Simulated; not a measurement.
# Fe2Br6Rb2, r2SCAN +U: a self-consistent calculation at fixed positions

Program: an electronic-structure code (development build), plane waves with its own PAW datasets. The cell is a known structure type with other elements put in, at an estimated volume. It was generated, and needn't be a real material.

## Input

Lengths are in Å, energies in eV and positions fractional. Keys for the starting density, mixing and convergence are left out.

```yaml
crystal:
  lattice:
    - [0.0, 5.35717149, 5.35717149]
    - [5.35717149, 0.0, 5.35717149]
    - [5.35717149, 5.35717149, 0.0]
  symmetry: { detect: false, time_reversal: true }
  atoms:
    - { symbol: Fe, position: [0.0, 0.0, 0.0], spin: 4.0 }
    - { symbol: Fe, position: [0.5, 0.5, 0.5], spin: -4.0 }
    - { symbol: Br, position: [0.75, 0.25, 0.25] }
    - { symbol: Br, position: [0.25, 0.75, 0.75] }
    - { symbol: Br, position: [0.25, 0.75, 0.25] }
    - { symbol: Br, position: [0.75, 0.25, 0.75] }
    - { symbol: Br, position: [0.25, 0.25, 0.75] }
    - { symbol: Br, position: [0.75, 0.75, 0.25] }
    - { symbol: Rb, position: [0.25, 0.25, 0.25] }
    - { symbol: Rb, position: [0.75, 0.75, 0.75] }
kpoints:
  mp_grid: { grid: [3, 3, 3], shift: [0.0, 0.0, 0.0] }
magnetization:
  spin_polarized: true
scf:
  occupations: { method: fermi_dirac, width: 0.0103 }
hamiltonian:
  pseudopotentials: { kind: paw }
  xc: r2scan
  hubbard:
    projectors: all-electron-ortho-atomic
    sites: [{ species: Fe, l: d, u_eff: 2.76 }]
basis:
  ecutwfc: 500
```

## Result

- Free energy: -32296.1291 eV per cell, -3229.6129 eV per atom (its zero depends on the PAW datasets)
- Energy extrapolated to zero smearing: -32296.1291 eV per cell
- Valence electrons: 92
- k-points at the start of the run: 14
- Spin: collinear
- Total spin moment of the cell: about 0.0 μB

Electrons near each atom are the smooth valence density's integral over a sphere (radii in Å: Fe 1.40, Br 1.40, Rb 1.40). The spheres may overlap, only waves up to 11 Å⁻¹ are summed, and the values aren't ionic charges. The spin moments are the program's own, from other spheres that don't overlap.

| Atom | Electrons | Spin moment, μB |
|---|---|---|
| Fe 1 | 14.79 | 3.65 |
| Fe 2 | 14.79 | -3.65 |
| Br 3 | 6.14 | 0.00 |
| Br 4 | 6.14 | 0.00 |
| Br 5 | 6.14 | 0.01 |
| Br 6 | 6.14 | 0.01 |
| Br 7 | 6.14 | -0.01 |
| Br 8 | 6.14 | -0.01 |
| Rb 9 | 7.44 | 0.00 |
| Rb 10 | 7.44 | 0.00 |

Long-wave Fourier components of the smooth valence density, as the integral over the cell of the density times exp(-iG·r), in electrons:

| h k l | d, Å | Re | Im |
|---|---|---|---|
| 0 1 1 | 5.357 | 25.1 | 0.00 |
| 1 0 1 | 5.357 | 25.2 | 0.00 |
| 1 1 0 | 5.357 | 25.2 | 0.00 |
| 0 1 -1 | 3.788 | 27.4 | 0.00 |
| 1 0 -1 | 3.788 | 27.3 | 0.00 |
| 1 1 2 | 3.788 | 27.3 | 0.00 |
| 1 2 1 | 3.788 | 27.3 | 0.00 |
| 1 -1 0 | 3.788 | 27.3 | 0.00 |
| 2 1 1 | 3.788 | 27.4 | 0.00 |
| 1 1 -1 | 3.231 | -0.07 | 0.00 |
| 1 2 0 | 3.231 | -0.07 | 0.00 |
| 2 1 0 | 3.231 | -0.07 | 0.00 |
| 2 2 1 | 3.231 | -0.07 | 0.00 |
| 1 0 2 | 3.231 | 0.07 | 0.00 |

This state isn't known to be the ground state.
